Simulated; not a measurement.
# FPt, PBE: a self-consistent calculation at fixed positions

Program: an electronic-structure code (development build), plane waves with its own PAW datasets. The system is an isolated atom, molecule or cluster in a periodic box.

## Input

Lengths are in Å, energies in eV and positions fractional. Keys for the starting density, mixing and convergence are left out.

```yaml
crystal:
  lattice:
    - [9.707131, 0.0, 0.0]
    - [0.0, 7.714918, 0.0]
    - [0.0, 0.0, 8.42914]
  atoms:
    - { symbol: F, position: [0.54294, 0.88521, 0.918561] }
    - { symbol: Pt, position: [0.685297, 0.084806, 0.884873] }
kpoints:
  mp_grid: { grid: [1, 1, 1], shift: [0.0, 0.0, 0.0] }
magnetization:
  spin_polarized: false
scf:
  occupations: { method: fermi_dirac }
  lower_state_search: "off"
hamiltonian:
  pseudopotentials: { kind: paw }
  xc: pbe
basis:
  ecutwfc: 420
```

## Result

- Free energy: -13325.6665 eV per cell, -6662.8333 eV per atom (its zero depends on the PAW datasets)
- Energy extrapolated to zero smearing: -13325.5097 eV per cell
- Valence electrons: 25
- k-points at the start of the run: 1
- Spin: not polarised

Electrons near each atom are the smooth valence density's integral over a sphere (radii in Å: F 0.96, Pt 1.40). The spheres may overlap, only waves up to 11 Å⁻¹ are summed, and the values aren't ionic charges.

| Atom | Electrons |
|---|---|
| F 1 | 6.54 |
| Pt 2 | 16.46 |

Long-wave Fourier components of the smooth valence density, as its integral over the cell times exp(-iG·r), in electrons:

| h k l | d, Å | Re | Im |
|---|---|---|---|
| 1 0 0 | 9.707 | -13.5 | 17.3 |
| 0 0 1 | 8.429 | 18.5 | 14.3 |
| 0 1 0 | 7.715 | 19.3 | -3.62 |
| 1 0 1 | 6.364 | -20.8 | 5.02 |
| 1 0 -1 | 6.364 | 0.00 | 19.7 |
| 1 1 0 | 6.040 | -4.20 | 12.6 |
| 1 -1 0 | 6.040 | -16.2 | 14.8 |
| 0 1 1 | 5.691 | 17.2 | 9.25 |
| 0 1 -1 | 5.691 | 11.3 | -13.1 |
| 1 1 1 | 4.910 | -12.0 | 6.69 |
| 1 1 -1 | 4.910 | 4.46 | 10.1 |
| 1 -1 1 | 4.910 | -20.2 | 1.70 |
| 1 -1 -1 | 4.910 | -3.52 | 20.6 |
| 2 0 0 | 4.854 | -4.36 | -13.9 |

This state isn't known to be the ground state.
